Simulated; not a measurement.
# Ta2Al6, a composed functional: a self-consistent calculation at fixed positions

Program: an electronic-structure code (development build), plane waves with its own PAW datasets. The cell is a slab in vacuum. It was generated, and needn't be a real material.

## Input

Lengths are in Å, energies in eV and positions fractional. Keys for the starting density, mixing and convergence are left out.

```yaml
crystal:
  lattice:
    - [5.160512, 0.0, 0.0]
    - [1.484004, 3.649316, 0.0]
    - [0.0, 0.0, 23.25787493]
  atoms:
    - { symbol: Ta, position: [0.255678, 0.36325, 0.48136456] }
    - { symbol: Ta, position: [0.655874, 0.096664, 0.63453239] }
    - { symbol: Al, position: [0.110166, 0.900788, 0.42055481] }
    - { symbol: Al, position: [0.421108, 0.799024, 0.56599663] }
    - { symbol: Al, position: [0.731448, 0.563768, 0.44511984] }
    - { symbol: Al, position: [0.035202, 0.452357, 0.58397633] }
    - { symbol: Al, position: [0.491796, 0.149254, 0.36546761] }
    - { symbol: Al, position: [0.900882, 0.03595, 0.52613926] }
kpoints:
  mp_grid: { grid: [4, 5, 1], shift: [0.0, 0.0, 0.0] }
magnetization:
  spin_polarized: false
scf:
  occupations: { method: fermi_dirac }
  lower_state_search: "off"
hamiltonian:
  pseudopotentials: { kind: paw }
  xc: { exchange: r2scan, correlation: pbe }
efield:
  axis: 3
  dipole_correction: true
basis:
  ecutwfc: 500
```

## Result

- Free energy: -23120.4183 eV per cell, -2890.0523 eV per atom (its zero depends on the PAW datasets)
- Energy extrapolated to zero smearing: -23120.3199 eV per cell
- Valence electrons: 44
- k-points at the start of the run: 11
- Spin: not polarised

Electrons near each atom are the smooth valence density's integral over a sphere (radii in Å: Ta 1.40, Al 1.40). The spheres may overlap, only waves up to 11 Å⁻¹ are summed, and the values aren't ionic charges.

| Atom | Electrons |
|---|---|
| Ta 1 | 11.37 |
| Ta 2 | 10.91 |
| Al 3 | 2.33 |
| Al 4 | 2.26 |
| Al 5 | 2.11 |
| Al 6 | 2.38 |
| Al 7 | 1.73 |
| Al 8 | 2.47 |

Long-wave Fourier components of the smooth valence density, as its integral over the cell times exp(-iG·r), in electrons:

| h k l | d, Å | Re | Im |
|---|---|---|---|
| 0 0 1 | 23.258 | -36.6 | 6.63 |
| 0 0 2 | 11.629 | 19.5 | -7.99 |
| 0 0 3 | 7.753 | -3.74 | 2.75 |
| 0 0 4 | 5.814 | -2.78 | 5.61 |
| 1 0 0 | 4.780 | -4.56 | -1.52 |
| 1 0 1 | 4.683 | -4.04 | 1.02 |
| 1 0 -1 | 4.683 | 9.13 | 6.75 |
| 0 0 5 | 4.652 | -0.10 | -11.7 |
| 1 0 2 | 4.421 | 11.0 | -5.31 |
| 1 0 -2 | 4.421 | -7.26 | -12.9 |
| 1 0 3 | 4.069 | -11.8 | 10.9 |
| 1 0 -3 | 4.069 | 1.44 | 15.3 |
| 0 0 6 | 3.876 | 6.48 | 12.2 |
| 1 0 4 | 3.693 | 6.83 | -13.6 |

This state isn't known to be the ground state.
